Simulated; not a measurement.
# Th2N3, PBE: a self-consistent calculation at fixed positions

Program: an electronic-structure code (development build), plane waves with its own PAW datasets. The cell is strained, with displaced atoms. It was generated, and needn't be a real material.

## Input

Lengths are in Å, energies in eV and positions fractional. Keys for the starting density, mixing and convergence are left out.

```yaml
crystal:
  lattice:
    - [2.057707, 3.400722, -0.011435]
    - [-1.96165, 3.345263, -0.012217]
    - [0.001244, -0.021736, 6.163933]
  atoms:
    - { symbol: Th, position: [0.341423, 0.365097, 0.240795] }
    - { symbol: Th, position: [0.709489, 0.611477, 0.747427] }
    - { symbol: "N", position: [0.026492, 0.02736, 0.002808] }
    - { symbol: "N", position: [0.45927, 0.256923, 0.655291] }
    - { symbol: "N", position: [0.679884, 0.740028, 0.332235] }
kpoints:
  mp_grid: { grid: [5, 5, 3], shift: [0.5, 0.5, 0.0] }
magnetization:
  spin_polarized: false
scf:
  occupations: { method: fermi_dirac }
  lower_state_search: "off"
hamiltonian:
  pseudopotentials: { kind: paw }
  xc: pbe
basis:
  ecutwfc: 420
```

## Result

- Free energy: -27625.1135 eV per cell, -5525.0227 eV per atom (its zero depends on the PAW datasets)
- Energy extrapolated to zero smearing: -27625.0477 eV per cell
- Valence electrons: 39
- k-points at the start of the run: 38
- Spin: not polarised

Electrons near each atom are the smooth valence density's integral over a sphere (radii in Å: Th 1.40, N 1.02). The spheres may overlap, only waves up to 11 Å⁻¹ are summed, and the values aren't ionic charges.

| Atom | Electrons |
|---|---|
| Th 1 | 8.70 |
| Th 2 | 8.79 |
| N 3 | 4.67 |
| N 4 | 4.96 |
| N 5 | 4.89 |

Long-wave Fourier components of the smooth valence density, as the integral over the cell of the density times exp(-iG·r), in electrons:

| h k l | d, Å | Re | Im |
|---|---|---|---|
| 0 0 1 | 6.164 | 0.12 | -0.27 |
| 1 0 0 | 3.495 | -5.70 | 2.60 |
| 0 1 0 | 3.410 | -3.63 | -1.19 |
| 1 1 0 | 3.372 | -3.94 | 0.93 |
| 0 0 2 | 3.082 | -7.92 | -0.98 |
| 1 0 -1 | 3.045 | 9.87 | -1.51 |
| 1 0 1 | 3.036 | 2.41 | -2.39 |
| 0 1 -1 | 2.989 | 2.98 | -0.15 |
| 0 1 1 | 2.979 | 4.16 | -0.99 |
| 1 1 -1 | 2.967 | 2.37 | -3.37 |
| 1 1 1 | 2.950 | 7.87 | -0.59 |
| 1 0 -2 | 2.315 | 8.50 | -3.17 |
| 1 0 2 | 2.308 | 2.85 | -0.19 |
| 0 1 -2 | 2.291 | 10.1 | -0.69 |

This state isn't known to be the ground state.
